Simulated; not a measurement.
# YOs2Si2, PBE: a self-consistent calculation at fixed positions

Program: an electronic-structure code (development build), plane waves with its own PAW datasets. The cell matches entry 1538234 of the Crystallography Open Database, at 1.041 times its volume per atom.

## Input

Lengths are in Å, energies in eV and positions fractional. Keys for the starting density, mixing and convergence are left out.

```yaml
crystal:
  lattice:
    - [0.0, 4.190559, 0.0]
    - [4.190559, 0.0, 0.0]
    - [2.09528, 2.09528, -4.91003]
  atoms:
    - { symbol: "Y", position: [0.0, 0.0, 0.0] }
    - { symbol: Os, position: [0.75, 0.25, 0.5] }
    - { symbol: Os, position: [0.25, 0.75, 0.5] }
    - { symbol: Si, position: [0.375, 0.375, 0.25] }
    - { symbol: Si, position: [0.625, 0.625, 0.75] }
kpoints:
  mp_grid: { grid: [5, 5, 4], shift: [0.5, 0.5, 0.0] }
magnetization:
  spin_polarized: false
scf:
  occupations: { method: fermi_dirac }
  lower_state_search: "off"
hamiltonian:
  pseudopotentials: { kind: paw }
  xc: pbe
basis:
  ecutwfc: 420
```

## Result

- Free energy: -27892.9614 eV per cell, -5578.5923 eV per atom (its zero depends on the PAW datasets)
- Energy extrapolated to zero smearing: -27892.9172 eV per cell
- Valence electrons: 51
- k-points at the start of the run: 33
- Spin: not polarised

Electrons near each atom are the smooth valence density's integral over a sphere (radii in Å: Y 1.40, Os 1.40, Si 1.40). The spheres may overlap, only waves up to 11 Å⁻¹ are summed, and the values aren't ionic charges.

| Atom | Electrons |
|---|---|
| Y 1 | 8.83 |
| Os 2 | 15.04 |
| Os 3 | 15.04 |
| Si 4 | 3.99 |
| Si 5 | 3.99 |

Long-wave Fourier components of the smooth valence density, as its integral over the cell times exp(-iG·r), in electrons:

| h k l | d, Å | Re | Im |
|---|---|---|---|
| 0 0 1 | 4.910 | -17.7 | 0.00 |
| 0 1 0 | 3.854 | 4.08 | 0.00 |
| 0 1 1 | 3.854 | 4.08 | 0.00 |
| 1 0 0 | 3.854 | 4.08 | 0.00 |
| 1 0 1 | 3.854 | 4.08 | 0.00 |
| 1 1 1 | 2.963 | -10.7 | 0.00 |
| 1 -1 0 | 2.963 | -10.7 | 0.00 |
| 1 0 -1 | 2.580 | 5.22 | 0.00 |
| 0 1 2 | 2.580 | 5.22 | 0.00 |
| 0 1 -1 | 2.580 | 5.22 | 0.00 |
| 1 0 2 | 2.580 | 5.22 | 0.00 |
| 1 1 0 | 2.537 | 19.1 | 0.00 |
| 1 1 2 | 2.537 | 19.1 | 0.00 |
| 1 -1 -1 | 2.537 | 19.1 | 0.00 |

This state isn't known to be the ground state.
